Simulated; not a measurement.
# Eu2N4P2, RPBE: a self-consistent calculation at fixed positions

Program: an electronic-structure code (development build), plane waves with its own PAW datasets. The cell is disordered. It was generated, and needn't be a real material.

## Input

Lengths are in Å, energies in eV and positions fractional. Keys for the starting density, mixing and convergence are left out.

```yaml
crystal:
  lattice:
    - [4.536624, -0.475009, -0.289439]
    - [0.45428, 5.358269, 0.049321]
    - [-0.397293, -1.241559, 4.623328]
  atoms:
    - { symbol: Eu, position: [0.179239, 0.096065, 0.239817] }
    - { symbol: Eu, position: [0.668554, 0.643636, 0.253222] }
    - { symbol: "N", position: [0.002442, 0.903174, 0.701457] }
    - { symbol: "N", position: [0.137956, 0.544257, 0.005869] }
    - { symbol: "N", position: [0.838317, 0.575297, 0.752297] }
    - { symbol: "N", position: [0.275863, 0.26401, 0.792355] }
    - { symbol: P, position: [0.79027, 0.225419, 0.813552] }
    - { symbol: P, position: [0.230404, 0.587923, 0.613039] }
kpoints:
  mp_grid: { grid: [4, 4, 4], shift: [0.5, 0.5, 0.0] }
magnetization:
  spin_polarized: false
scf:
  occupations: { method: fermi_dirac }
  lower_state_search: "off"
hamiltonian:
  pseudopotentials: { kind: paw }
  xc: rpbe
total_charge: 2
basis:
  ecutwfc: 420
```

## Result

- Free energy: -20620.0987 eV per cell, -2577.5123 eV per atom (its zero depends on the PAW datasets)
- Energy extrapolated to zero smearing: -20619.3567 eV per cell
- Valence electrons: 62
- k-points at the start of the run: 32
- Spin: not polarised

Electrons near each atom are the smooth valence density's integral over a sphere (radii in Å: Eu 1.40, N 1.02, P 1.39). The spheres may overlap, only waves up to 11 Å⁻¹ are summed, and the values aren't ionic charges.

| Atom | Electrons |
|---|---|
| Eu 1 | 14.63 |
| Eu 2 | 14.69 |
| N 3 | 4.65 |
| N 4 | 4.67 |
| N 5 | 4.70 |
| N 6 | 4.58 |
| P 7 | 4.58 |
| P 8 | 4.74 |

Long-wave Fourier components of the smooth valence density, as its integral over the cell times exp(-iG·r), in electrons:

| h k l | d, Å | Re | Im |
|---|---|---|---|
| 0 1 0 | 5.192 | -4.51 | 2.62 |
| 0 0 1 | 4.607 | 3.42 | -8.54 |
| 1 0 0 | 4.534 | 8.79 | -4.24 |
| 0 1 -1 | 4.001 | -6.16 | 0.52 |
| 1 -1 0 | 3.506 | 20.1 | -8.59 |
| 1 0 -1 | 3.456 | 2.14 | -7.80 |
| 1 1 0 | 3.330 | -7.60 | -14.2 |
| 1 1 -1 | 3.108 | 17.6 | -3.38 |
| 0 1 1 | 3.072 | 0.77 | -5.37 |
| 1 0 1 | 3.046 | 0.87 | 3.15 |
| 1 -1 1 | 2.902 | -4.21 | -12.5 |
| 1 -1 -1 | 2.691 | -0.31 | 13.5 |
| 0 2 0 | 2.596 | 2.59 | -18.0 |
| 0 2 -1 | 2.564 | 16.3 | -0.14 |

This state isn't known to be the ground state.
